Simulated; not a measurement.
# Br6SnRb2Ga4ErV2, PBE: a self-consistent calculation at fixed positions

Program: an electronic-structure code (development build), plane waves with its own PAW datasets. The cell is a stack of two films. It was generated, and needn't be a real material.

## Input

Lengths are in Å, energies in eV and positions fractional. Keys for the starting density, mixing and convergence are left out.

```yaml
crystal:
  lattice:
    - [6.096965, -0.023213, 0.029783]
    - [1.816815, -6.380842, -0.026016]
    - [0.050757, 0.057694, 10.46213]
  atoms:
    - { symbol: Br, position: [0.127903, 0.574434, 0.174713] }
    - { symbol: Br, position: [0.781702, 0.754735, 0.491479] }
    - { symbol: Br, position: [0.783446, 0.240686, 0.489577] }
    - { symbol: Br, position: [0.119391, 0.068134, 0.167686] }
    - { symbol: Br, position: [0.630173, 0.057295, 0.172295] }
    - { symbol: Br, position: [0.271102, 0.747675, 0.495819] }
    - { symbol: Sn, position: [0.958806, 0.894918, 0.327258] }
    - { symbol: Rb, position: [0.623565, 0.573751, 0.165323] }
    - { symbol: Rb, position: [0.295271, 0.223914, 0.490433] }
    - { symbol: Ga, position: [0.217182, 0.416094, 0.850122] }
    - { symbol: Ga, position: [0.218561, 0.806767, 0.847063] }
    - { symbol: Ga, position: [0.717919, 0.328943, 0.899795] }
    - { symbol: Ga, position: [0.715785, 0.917188, 0.898885] }
    - { symbol: Er, position: [0.706711, 0.629866, 0.742067] }
    - { symbol: V, position: [0.457377, 0.117153, 0.744161] }
    - { symbol: V, position: [0.962673, 0.123319, 0.744708] }
kpoints:
  mp_grid: { grid: [3, 3, 2], shift: [0.5, 0.5, 0.5] }
magnetization:
  spin_polarized: false
scf:
  occupations: { method: fermi_dirac }
  lower_state_search: "off"
hamiltonian:
  pseudopotentials: { kind: paw }
  xc: pbe
basis:
  ecutwfc: 420
```

## Result

- Free energy: -62300.8205 eV per cell, -3893.8013 eV per atom (its zero depends on the PAW datasets)
- Energy extrapolated to zero smearing: -62300.3920 eV per cell
- Valence electrons: 174
- k-points at the start of the run: 9
- Spin: not polarised

Electrons near each atom are the smooth valence density's integral over a sphere (radii in Å: Br 1.40, Sn 1.40, Rb 1.40, Ga 1.40, Er 1.40, V 1.40). The spheres may overlap, only waves up to 11 Å⁻¹ are summed, and the values aren't ionic charges.

| Atom | Electrons |
|---|---|
| Br 1 | 6.15 |
| Br 2 | 6.34 |
| Br 3 | 6.15 |
| Br 4 | 6.24 |
| Br 5 | 6.17 |
| Br 6 | 6.19 |
| Sn 7 | 12.54 |
| Rb 8 | 7.53 |
| Rb 9 | 7.53 |
| Ga 10 | 11.96 |
| Ga 11 | 11.90 |
| Ga 12 | 12.12 |
| Ga 13 | 12.09 |
| Er 14 | 20.18 |
| V 15 | 12.03 |
| V 16 | 11.97 |

Long-wave Fourier components of the smooth valence density, as its integral over the cell times exp(-iG·r), in electrons:

| h k l | d, Å | Re | Im |
|---|---|---|---|
| 0 0 1 | 10.461 | 12.5 | 43.6 |
| 0 1 0 | 6.374 | 12.1 | 6.43 |
| 1 0 0 | 5.857 | 4.80 | 20.9 |
| 0 1 -1 | 5.470 | -13.1 | 3.68 |
| 0 1 1 | 5.417 | 0.96 | -8.31 |
| 0 0 2 | 5.231 | -37.3 | 32.4 |
| 1 0 1 | 5.138 | -15.1 | -8.08 |
| 1 0 -1 | 5.084 | 3.15 | 17.6 |
| 1 1 0 | 5.071 | 2.82 | 3.12 |
| 1 1 1 | 4.566 | 18.0 | -7.91 |
| 1 1 -1 | 4.559 | -11.0 | 13.8 |
| 0 1 -2 | 4.065 | 0.48 | -13.2 |
| 0 1 2 | 4.022 | -6.55 | -0.36 |
| 1 0 2 | 3.926 | -3.60 | 2.63 |

This state isn't known to be the ground state.
